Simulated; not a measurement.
# Cd6PtPb, a composed functional: a self-consistent calculation at fixed positions

Program: an electronic-structure code (development build), plane waves with its own PAW datasets. The cell is a slab in vacuum. It was generated, and needn't be a real material.

## Input

Lengths are in Å, energies in eV and positions fractional. Keys for the starting density, mixing and convergence are left out.

```yaml
crystal:
  lattice:
    - [6.586896, 0.0, 0.0]
    - [2.940656, -6.266245, 0.0]
    - [0.0, 0.0, 21.1694494]
  atoms:
    - { symbol: Cd, position: [0.567987, 0.837198, 0.51506656] }
    - { symbol: Cd, position: [0.035951, 0.925989, 0.56216717] }
    - { symbol: Cd, position: [0.204423, 0.800067, 0.42121021] }
    - { symbol: Cd, position: [0.752019, 0.292996, 0.45000053] }
    - { symbol: Cd, position: [0.271929, 0.235601, 0.40152202] }
    - { symbol: Cd, position: [0.085355, 0.374298, 0.53810873] }
    - { symbol: Pt, position: [0.155735, 0.103803, 0.48088212] }
    - { symbol: Pb, position: [0.815645, 0.700615, 0.59847798] }
kpoints:
  mp_grid: { grid: [3, 3, 1], shift: [0.0, 0.0, 0.0] }
magnetization:
  spin_polarized: false
scf:
  occupations: { method: fermi_dirac }
  lower_state_search: "off"
hamiltonian:
  pseudopotentials: { kind: paw }
  xc: { exchange: b88, correlation: pbe }
efield:
  axis: 3
  dipole_correction: true
basis:
  ecutwfc: 420
```

## Result

- Free energy: -74144.5170 eV per cell, -9268.0646 eV per atom (its zero depends on the PAW datasets)
- Energy extrapolated to zero smearing: -74144.4812 eV per cell
- Valence electrons: 152
- k-points at the start of the run: 5
- Spin: not polarised

Electrons near each atom are the smooth valence density's integral over a sphere (radii in Å: Cd 1.40, Pt 1.40, Pb 1.40). The spheres may overlap, only waves up to 11 Å⁻¹ are summed, and the values aren't ionic charges.

| Atom | Electrons |
|---|---|
| Cd 1 | 18.99 |
| Cd 2 | 18.90 |
| Cd 3 | 18.84 |
| Cd 4 | 18.73 |
| Cd 5 | 19.04 |
| Cd 6 | 19.42 |
| Pt 7 | 18.07 |
| Pb 8 | 12.40 |

Long-wave Fourier components of the smooth valence density, as its integral over the cell times exp(-iG·r), in electrons:

| h k l | d, Å | Re | Im |
|---|---|---|---|
| 0 0 1 | 21.169 | -139 | -7.01 |
| 0 0 2 | 10.585 | 103 | 11.2 |
| 0 0 3 | 7.056 | -57.8 | -10.6 |
| 0 1 0 | 6.266 | 24.2 | -5.83 |
| 0 1 1 | 6.008 | -39.7 | 4.34 |
| 0 1 -1 | 6.008 | -6.28 | 7.75 |
| 1 0 0 | 5.963 | 32.8 | -25.0 |
| 1 0 1 | 5.740 | -47.2 | 31.0 |
| 1 0 -1 | 5.740 | -12.3 | 12.5 |
| 1 1 0 | 5.693 | -10.0 | -29.1 |
| 1 1 1 | 5.498 | 4.77 | 20.1 |
| 1 1 -1 | 5.498 | 11.6 | 37.7 |
| 0 1 2 | 5.392 | 46.9 | -4.12 |
| 0 1 -2 | 5.392 | -7.89 | -8.93 |

This state isn't known to be the ground state.
